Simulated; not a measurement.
# Pt3H16K8, a composed functional: a self-consistent calculation at fixed positions

Program: an electronic-structure code (development build), plane waves with its own PAW datasets. The cell is a crystal's, with a point defect. It was generated, and needn't be a real material.

## Input

Lengths are in Å, energies in eV and positions fractional. Keys for the starting density, mixing and convergence are left out.

```yaml
crystal:
  lattice:
    - [11.270915, 0.030447, -0.032645]
    - [0.015223, 5.64406, -0.005525]
    - [-0.023642, -0.008002, 8.16858]
  atoms:
    - { symbol: Pt, position: [0.994672, 0.987856, 0.005303] }
    - { symbol: Pt, position: [0.246963, 0.523408, 0.46989] }
    - { symbol: Pt, position: [0.73896, 0.493808, 0.470308] }
    - { symbol: H, position: [0.087642, 0.144696, 0.000949] }
    - { symbol: H, position: [0.615634, 0.210125, 0.992406] }
    - { symbol: H, position: [0.140457, 0.72523, 0.513542] }
    - { symbol: H, position: [0.653947, 0.674485, 0.522871] }
    - { symbol: H, position: [0.408708, 0.760269, 0.004669] }
    - { symbol: H, position: [0.895125, 0.809431, 0.000172] }
    - { symbol: H, position: [0.346708, 0.32098, 0.510365] }
    - { symbol: H, position: [0.844232, 0.295879, 0.51505] }
    - { symbol: H, position: [0.986837, 0.982874, 0.208165] }
    - { symbol: H, position: [0.503995, 0.998874, 0.183668] }
    - { symbol: H, position: [0.24548, 0.519714, 0.721371] }
    - { symbol: H, position: [0.757079, 0.4303, 0.698905] }
    - { symbol: H, position: [0.254049, 0.499148, 0.321045] }
    - { symbol: H, position: [0.753073, 0.511378, 0.303181] }
    - { symbol: H, position: [0.008538, 0.999044, 0.780942] }
    - { symbol: H, position: [0.515758, 0.025404, 0.803787] }
    - { symbol: K, position: [0.991379, 0.502796, 0.24236] }
    - { symbol: K, position: [0.513574, 0.520306, 0.247336] }
    - { symbol: K, position: [0.015385, 0.481117, 0.751227] }
    - { symbol: K, position: [0.504388, 0.496697, 0.769288] }
    - { symbol: K, position: [0.261244, 0.02372, 0.25101] }
    - { symbol: K, position: [0.730037, 0.99347, 0.255756] }
    - { symbol: K, position: [0.259416, 0.005507, 0.733906] }
    - { symbol: K, position: [0.757405, 0.012771, 0.747803] }
kpoints:
  mp_grid: { grid: [2, 3, 3], shift: [0.0, 0.5, 0.0] }
magnetization:
  spin_polarized: false
scf:
  occupations: { method: fermi_dirac, width: 0.1038 }
  lower_state_search: "off"
hamiltonian:
  pseudopotentials: { kind: paw }
  xc: { exchange: pbe, correlation: pbe }
basis:
  ecutwfc: 420
```

## Result

- Free energy: -50124.2412 eV per cell, -1856.4534 eV per atom (its zero depends on the PAW datasets)
- Energy extrapolated to zero smearing: -50124.2220 eV per cell
- Valence electrons: 142
- k-points at the start of the run: 10
- Spin: not polarised

Electrons near each atom are the smooth valence density's integral over a sphere (radii in Å: Pt 1.40, H 0.66, K 1.40). The spheres may overlap, only waves up to 11 Å⁻¹ are summed, and the values aren't ionic charges.

| Atom | Electrons |
|---|---|
| Pt 1 | 17.60 |
| Pt 2 | 17.59 |
| Pt 3 | 17.63 |
| H 4 | 0.96 |
| H 5 | 0.51 |
| H 6 | 0.68 |
| H 7 | 0.85 |
| H 8 | 0.53 |
| H 9 | 0.81 |
| H 10 | 0.71 |
| H 11 | 0.69 |
| H 12 | 0.69 |
| H 13 | 0.53 |
| H 14 | 0.61 |
| H 15 | 0.62 |
| H 16 | 1.27 |
| H 17 | 0.96 |
| H 18 | 0.63 |
| H 19 | 0.52 |
| K 20 | 7.83 |
| K 21 | 7.85 |
| K 22 | 7.83 |
| K 23 | 7.83 |
| K 24 | 7.83 |
| K 25 | 7.84 |
| K 26 | 7.82 |
| K 27 | 7.84 |

Long-wave Fourier components of the smooth valence density, as its integral over the cell times exp(-iG·r), in electrons:

| h k l | d, Å | Re | Im |
|---|---|---|---|
| 1 0 0 | 11.271 | 14.9 | 1.55 |
| 0 0 1 | 8.168 | -15.9 | -6.39 |
| 1 0 -1 | 6.632 | 14.6 | 0.15 |
| 1 0 1 | 6.596 | 17.6 | 2.29 |
| 0 1 0 | 5.644 | -15.2 | 1.29 |
| 2 0 0 | 5.635 | -15.2 | -3.35 |
| 1 1 0 | 5.058 | 17.3 | 0.18 |
| 1 -1 0 | 5.036 | 12.5 | 0.01 |
| 2 0 -1 | 4.651 | 50.6 | -1.06 |
| 0 1 -1 | 4.648 | 42.3 | -5.00 |
| 0 1 1 | 4.639 | 47.9 | 4.68 |
| 2 0 1 | 4.626 | 48.8 | 7.87 |
| 1 1 -1 | 4.308 | 12.8 | -0.20 |
| 1 1 1 | 4.292 | 9.80 | 4.25 |

This state isn't known to be the ground state.
